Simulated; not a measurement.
# N4As4Cr12Ca2Sb4O12, a composed functional: a self-consistent calculation at fixed positions

Program: an electronic-structure code (development build), plane waves with its own PAW datasets. The cell is a stack of two films. It was generated, and needn't be a real material.

## Input

Lengths are in Å, energies in eV and positions fractional. Keys for the starting density, mixing and convergence are left out.

```yaml
crystal:
  lattice:
    - [5.226065, -0.004079, 0.000451]
    - [0.004165, -5.338558, -0.004664]
    - [0.00153, 0.015496, 17.747436]
  atoms:
    - { symbol: "N", position: [0.078058, 0.772058, 0.173406] }
    - { symbol: "N", position: [0.590253, 0.311292, 0.433665] }
    - { symbol: "N", position: [0.576695, 0.34449, 0.180666] }
    - { symbol: "N", position: [0.080415, 0.796614, 0.418604] }
    - { symbol: As, position: [0.593357, 0.804685, 0.044157] }
    - { symbol: As, position: [0.090051, 0.293429, 0.29855] }
    - { symbol: As, position: [0.047063, 0.330536, 0.065445] }
    - { symbol: As, position: [0.593879, 0.85244, 0.295301] }
    - { symbol: Cr, position: [0.413995, 0.004279, 0.185173] }
    - { symbol: Cr, position: [0.922484, 0.504899, 0.418289] }
    - { symbol: Cr, position: [0.90663, 0.15629, 0.178212] }
    - { symbol: Cr, position: [0.399956, 0.646404, 0.420648] }
    - { symbol: Cr, position: [0.775686, 0.614975, 0.177025] }
    - { symbol: Cr, position: [0.265687, 0.139754, 0.410803] }
    - { symbol: Cr, position: [0.282582, 0.483545, 0.179037] }
    - { symbol: Cr, position: [0.776283, 0.035996, 0.41333] }
    - { symbol: Cr, position: [0.135466, 0.818335, 0.060569] }
    - { symbol: Cr, position: [0.583637, 0.360824, 0.279322] }
    - { symbol: Cr, position: [0.577133, 0.316203, 0.055558] }
    - { symbol: Cr, position: [0.101382, 0.798628, 0.301736] }
    - { symbol: Ca, position: [0.174346, 0.587972, 0.690748] }
    - { symbol: Ca, position: [0.146416, 0.050024, 0.944133] }
    - { symbol: Sb, position: [0.64426, 0.624151, 0.533617] }
    - { symbol: Sb, position: [0.67785, 0.104879, 0.770052] }
    - { symbol: Sb, position: [0.688814, 0.104762, 0.600822] }
    - { symbol: Sb, position: [0.672626, 0.613956, 0.856288] }
    - { symbol: O, position: [0.495169, 0.935547, 0.538974] }
    - { symbol: O, position: [0.440117, 0.398426, 0.773704] }
    - { symbol: O, position: [0.455487, 0.952627, 0.697157] }
    - { symbol: O, position: [0.451107, 0.474976, 0.938177] }
    - { symbol: O, position: [0.506265, 0.3902, 0.586477] }
    - { symbol: O, position: [0.467475, 0.919534, 0.846274] }
    - { symbol: O, position: [0.889271, 0.232584, 0.679549] }
    - { symbol: O, position: [0.93124, 0.753515, 0.934904] }
    - { symbol: O, position: [0.891687, 0.773823, 0.591823] }
    - { symbol: O, position: [0.89498, 0.248093, 0.844315] }
    - { symbol: O, position: [0.889784, 0.262855, 0.545224] }
    - { symbol: O, position: [0.865943, 0.777271, 0.771744] }
kpoints:
  mp_grid: { grid: [4, 4, 1], shift: [0.5, 0.5, 0.0] }
magnetization:
  spin_polarized: false
scf:
  occupations: { method: fermi_dirac, width: 0.0564 }
  lower_state_search: "off"
hamiltonian:
  pseudopotentials: { kind: paw }
  xc: { exchange: r2scan, correlation: pbe }
total_charge: -1
basis:
  ecutwfc: 500
```

## Result

- Free energy: -98019.5345 eV per cell, -2579.4614 eV per atom (its zero depends on the PAW datasets)
- Energy extrapolated to zero smearing: -98019.3869 eV per cell
- Valence electrons: 401
- k-points at the start of the run: 8
- Spin: not polarised

Electrons near each atom are the smooth valence density's integral over a sphere (radii in Å: N 1.02, As 1.40, Cr 1.40, Ca 1.40, Sb 1.40, O 0.95). The spheres may overlap, only waves up to 11 Å⁻¹ are summed, and the values aren't ionic charges.

| Atom | Electrons |
|---|---|
| N 1 | 5.14 |
| N 2 | 5.08 |
| N 3 | 5.60 |
| N 4 | 5.20 |
| As 5 | 14.11 |
| As 6 | 14.54 |
| As 7 | 14.50 |
| As 8 | 14.49 |
| Cr 9 | 13.79 |
| Cr 10 | 14.21 |
| Cr 11 | 13.90 |
| Cr 12 | 14.07 |
| Cr 13 | 14.58 |
| Cr 14 | 13.74 |
| Cr 15 | 14.74 |
| Cr 16 | 14.00 |
| Cr 17 | 13.48 |
| Cr 18 | 14.12 |
| Cr 19 | 13.21 |
| Cr 20 | 13.54 |
| Ca 21 | 8.40 |
| Ca 22 | 8.93 |
| Sb 23 | 14.80 |
| Sb 24 | 14.06 |
| Sb 25 | 15.49 |
| Sb 26 | 13.44 |
| O 27 | 6.08 |
| O 28 | 5.74 |
| O 29 | 5.78 |
| O 30 | 5.64 |
| O 31 | 6.13 |
| O 32 | 5.82 |
| O 33 | 5.86 |
| O 34 | 5.73 |
| O 35 | 5.89 |
| O 36 | 5.75 |
| O 37 | 6.01 |
| O 38 | 5.81 |

Long-wave Fourier components of the smooth valence density, as its integral over the cell times exp(-iG·r), in electrons:

| h k l | d, Å | Re | Im |
|---|---|---|---|
| 0 0 1 | 17.747 | -6.82 | -68.7 |
| 0 0 2 | 8.874 | -12.9 | -5.79 |
| 0 0 3 | 5.916 | -14.2 | -20.3 |
| 0 1 0 | 5.338 | -0.71 | -1.91 |
| 1 0 0 | 5.226 | -21.2 | 40.9 |
| 0 1 -1 | 5.115 | -1.67 | -5.27 |
| 0 1 1 | 5.110 | -6.76 | 14.5 |
| 1 0 1 | 5.013 | -22.8 | -29.0 |
| 1 0 -1 | 5.013 | 36.2 | -2.34 |
| 0 1 -2 | 4.578 | 7.13 | 10.2 |
| 0 1 2 | 4.571 | -18.5 | 14.8 |
| 1 0 2 | 4.503 | 8.19 | 4.34 |
| 1 0 -2 | 4.503 | -6.61 | -2.06 |
| 0 0 4 | 4.437 | -9.29 | -7.84 |

This state isn't known to be the ground state.
